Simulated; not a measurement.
# Bi4Te4S2, PBE: a self-consistent calculation at fixed positions

Program: an electronic-structure code (development build), plane waves with its own PAW datasets. The cell is strained, with displaced atoms. It was generated, and needn't be a real material.

## Input

Lengths are in Å, energies in eV and positions fractional. Keys for the starting density, mixing and convergence are left out.

```yaml
crystal:
  lattice:
    - [0.888073, -6.496399, 3.813813]
    - [0.931183, -2.027002, -3.810287]
    - [9.578974, 4.28578, -0.047338]
  atoms:
    - { symbol: Bi, position: [0.388371, 0.00389, 0.174552] }
    - { symbol: Bi, position: [0.895492, 0.502005, 0.178247] }
    - { symbol: Bi, position: [0.106078, 0.505521, 0.824538] }
    - { symbol: Bi, position: [0.614222, 0.998933, 0.822716] }
    - { symbol: Te, position: [0.289939, 0.50628, 0.36446] }
    - { symbol: Te, position: [0.791413, 0.995979, 0.364013] }
    - { symbol: Te, position: [0.211488, 0.01441, 0.630646] }
    - { symbol: Te, position: [0.722557, 0.502795, 0.638054] }
    - { symbol: S, position: [0.001166, 0.996763, 0.000924] }
    - { symbol: S, position: [0.502326, 0.497871, 0.996503] }
kpoints:
  mp_grid: { grid: [3, 4, 2], shift: [0.5, 0.5, 0.5] }
magnetization:
  spin_polarized: false
scf:
  occupations: { method: fermi_dirac }
  lower_state_search: "off"
hamiltonian:
  pseudopotentials: { kind: paw }
  xc: pbe
basis:
  ecutwfc: 420
```

## Result

- Free energy: -79312.5005 eV per cell, -7931.2500 eV per atom (its zero depends on the PAW datasets)
- Energy extrapolated to zero smearing: -79312.4987 eV per cell
- Valence electrons: 136
- k-points at the start of the run: 12
- Spin: not polarised

Electrons near each atom are the smooth valence density's integral over a sphere (radii in Å: Bi 1.40, Te 1.40, S 1.32). The spheres may overlap, only waves up to 11 Å⁻¹ are summed, and the values aren't ionic charges.

| Atom | Electrons |
|---|---|
| Bi 1 | 12.57 |
| Bi 2 | 12.58 |
| Bi 3 | 12.58 |
| Bi 4 | 12.57 |
| Te 5 | 13.98 |
| Te 6 | 13.98 |
| Te 7 | 13.96 |
| Te 8 | 13.99 |
| S 9 | 5.15 |
| S 10 | 5.14 |

Long-wave Fourier components of the smooth valence density, as its integral over the cell times exp(-iG·r), in electrons:

| h k l | d, Å | Re | Im |
|---|---|---|---|
| 0 0 1 | 10.174 | -3.90 | -0.09 |
| 1 0 0 | 7.353 | 1.89 | 0.27 |
| 1 0 -1 | 6.803 | 0.79 | -0.07 |
| 1 0 1 | 5.368 | -1.83 | 0.47 |
| 0 0 2 | 5.087 | -25.3 | 0.11 |
| 1 0 -2 | 4.765 | 0.21 | -0.99 |
| 0 1 0 | 4.415 | -0.05 | 0.25 |
| 0 1 1 | 4.057 | 0.45 | -0.12 |
| 0 1 -1 | 4.042 | -0.96 | 0.61 |
| 1 -1 0 | 3.809 | -11.4 | -0.39 |
| 1 0 2 | 3.773 | -0.98 | -1.95 |
| 2 0 -1 | 3.765 | -11.7 | -0.42 |
| 1 1 0 | 3.761 | -13.4 | 0.22 |
| 1 -1 -1 | 3.732 | -23.8 | -0.28 |

This state isn't known to be the ground state.
